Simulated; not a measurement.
# InCNCl4, BLYP: a self-consistent calculation at fixed positions

Program: an electronic-structure code (development build), plane waves with its own PAW datasets. The system is an isolated atom, molecule or cluster in a periodic box.

## Input

Lengths are in Å, energies in eV and positions fractional. Keys for the starting density, mixing and convergence are left out.

```yaml
crystal:
  lattice:
    - [14.555759, 0.0, 0.0]
    - [0.0, 14.197269, 0.0]
    - [0.0, 0.0, 14.465629]
  atoms:
    - { symbol: In, position: [0.549664911, 0.504397659, 0.501103665] }
    - { symbol: C, position: [0.417999406, 0.521967998, 0.436851196] }
    - { symbol: "N", position: [0.346791235, 0.531192337, 0.402886709] }
    - { symbol: Cl, position: [0.601694409, 0.355547927, 0.549256985] }
    - { symbol: Cl, position: [0.653208765, 0.644452073, 0.515011435] }
    - { symbol: Cl, position: [0.483350815, 0.537817623, 0.651048041] }
    - { symbol: Cl, position: [0.617036636, 0.473586646, 0.348951959] }
kpoints:
  mp_grid: { grid: [1, 1, 1], shift: [0.0, 0.0, 0.0] }
magnetization:
  spin_polarized: false
scf:
  occupations: { method: fermi_dirac }
  lower_state_search: "off"
hamiltonian:
  pseudopotentials: { kind: paw }
  xc: blyp
basis:
  ecutwfc: 420
```

## Result

- Free energy: -10588.9464 eV per cell, -1512.7066 eV per atom (its zero depends on the PAW datasets)
- Energy extrapolated to zero smearing: -10588.7139 eV per cell
- Valence electrons: 50
- k-points at the start of the run: 1
- Spin: not polarised

Electrons near each atom are the smooth valence density's integral over a sphere (radii in Å: In 1.40, C 1.06, N 1.02, Cl 1.28). The spheres may overlap, only waves up to 11 Å⁻¹ are summed, and the values aren't ionic charges.

| Atom | Electrons |
|---|---|
| In 1 | 11.60 |
| C 2 | 4.62 |
| N 3 | 5.19 |
| Cl 4 | 6.09 |
| Cl 5 | 6.02 |
| Cl 6 | 6.04 |
| Cl 7 | 6.02 |

Long-wave Fourier components of the smooth valence density, as its integral over the cell times exp(-iG·r), in electrons:

| h k l | d, Å | Re | Im |
|---|---|---|---|
| 1 0 0 | 14.556 | -39.2 | 11.2 |
| 0 0 1 | 14.466 | -41.3 | -1.60 |
| 0 1 0 | 14.197 | -42.8 | 2.34 |
| 1 0 1 | 10.261 | 31.6 | -10.5 |
| 1 0 -1 | 10.261 | 32.9 | -9.43 |
| 1 1 0 | 10.163 | 34.8 | -8.13 |
| 1 -1 0 | 10.163 | 33.5 | -6.44 |
| 0 1 1 | 10.133 | 34.5 | 0.51 |
| 0 1 -1 | 10.133 | 35.1 | -4.70 |
| 1 1 1 | 8.316 | -27.3 | 6.07 |
| 1 1 -1 | 8.316 | -28.3 | 7.60 |
| 1 -1 1 | 8.316 | -28.1 | 5.85 |
| 1 -1 -1 | 8.316 | -27.4 | 5.50 |
| 2 0 0 | 7.278 | 15.7 | -15.8 |

This state isn't known to be the ground state.
